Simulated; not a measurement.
# Bi2Ba2S8B2, a composed functional: a self-consistent calculation at fixed positions

Program: an electronic-structure code (development build), plane waves with its own PAW datasets. The cell matches entry 4316058 of the Crystallography Open Database, at 1.002 times its volume per atom.

## Input

Lengths are in Å, energies in eV and positions fractional. Keys for the starting density, mixing and convergence are left out.

```yaml
crystal:
  lattice:
    - [0.0, 6.250463, 0.0]
    - [7.500216, -3.125232, 0.0]
    - [1.52165, 0.0, -7.410247]
  atoms:
    - { symbol: Bi, position: [0.4535, 0.907, 0.2573] }
    - { symbol: Bi, position: [0.5465, 0.093, 0.7427] }
    - { symbol: Ba, position: [0.81908, 0.63816, 0.69226] }
    - { symbol: Ba, position: [0.18092, 0.36184, 0.30774] }
    - { symbol: S, position: [0.3411, 0.6822, 0.5497] }
    - { symbol: S, position: [0.6589, 0.3178, 0.4503] }
    - { symbol: S, position: [0.9657, 0.9314, 0.3195] }
    - { symbol: S, position: [0.0343, 0.0686, 0.6805] }
    - { symbol: S, position: [0.61098, 0.71916, 0.0688] }
    - { symbol: S, position: [0.89182, 0.28084, 0.9312] }
    - { symbol: S, position: [0.38902, 0.28084, 0.9312] }
    - { symbol: S, position: [0.10818, 0.71916, 0.0688] }
    - { symbol: B, position: [0.8969, 0.7938, 0.1556] }
    - { symbol: B, position: [0.1031, 0.2062, 0.8444] }
kpoints:
  mp_grid: { grid: [3, 3, 3], shift: [0.0, 0.5, 0.0] }
magnetization:
  spin_polarized: false
scf:
  occupations: { method: fermi_dirac }
  lower_state_search: "off"
hamiltonian:
  pseudopotentials: { kind: paw }
  xc: { exchange: pbe, correlation: pbe }
basis:
  ecutwfc: 420
```

## Result

- Free energy: -44233.7543 eV per cell, -3159.5539 eV per atom (its zero depends on the PAW datasets)
- Energy extrapolated to zero smearing: -44233.7543 eV per cell
- Valence electrons: 104
- k-points at the start of the run: 10
- Spin: not polarised

Electrons near each atom are the smooth valence density's integral over a sphere (radii in Å: Bi 1.40, Ba 1.40, S 1.32, B 1.15). The spheres may overlap, only waves up to 11 Å⁻¹ are summed, and the values aren't ionic charges.

| Atom | Electrons |
|---|---|
| Bi 1 | 12.69 |
| Bi 2 | 12.69 |
| Ba 3 | 7.33 |
| Ba 4 | 7.33 |
| S 5 | 5.29 |
| S 6 | 5.29 |
| S 7 | 5.54 |
| S 8 | 5.54 |
| S 9 | 5.50 |
| S 10 | 5.50 |
| S 11 | 5.50 |
| S 12 | 5.50 |
| B 13 | 3.39 |
| B 14 | 3.39 |

Long-wave Fourier components of the smooth valence density, as the integral over the cell of the density times exp(-iG·r), in electrons:

| h k l | d, Å | Re | Im |
|---|---|---|---|
| 0 0 1 | 7.410 | 0.50 | 0.00 |
| 0 1 0 | 7.347 | 14.0 | 0.00 |
| 0 1 1 | 5.837 | 15.8 | 0.00 |
| 1 0 0 | 5.752 | -9.25 | 0.00 |
| 1 -1 0 | 5.752 | -9.25 | 0.00 |
| 0 1 -1 | 4.761 | -15.2 | 0.00 |
| 1 0 1 | 4.728 | -8.52 | 0.00 |
| 1 -1 -1 | 4.728 | -8.52 | 0.00 |
| 1 0 -1 | 4.380 | 11.9 | 0.00 |
| 1 -1 1 | 4.380 | 11.9 | 0.00 |
| 1 1 0 | 3.855 | -10.1 | 0.00 |
| 1 -2 0 | 3.855 | -10.1 | 0.00 |
| 0 0 2 | 3.705 | -16.8 | 0.00 |
| 0 2 0 | 3.674 | -10.1 | 0.00 |

This state isn't known to be the ground state.
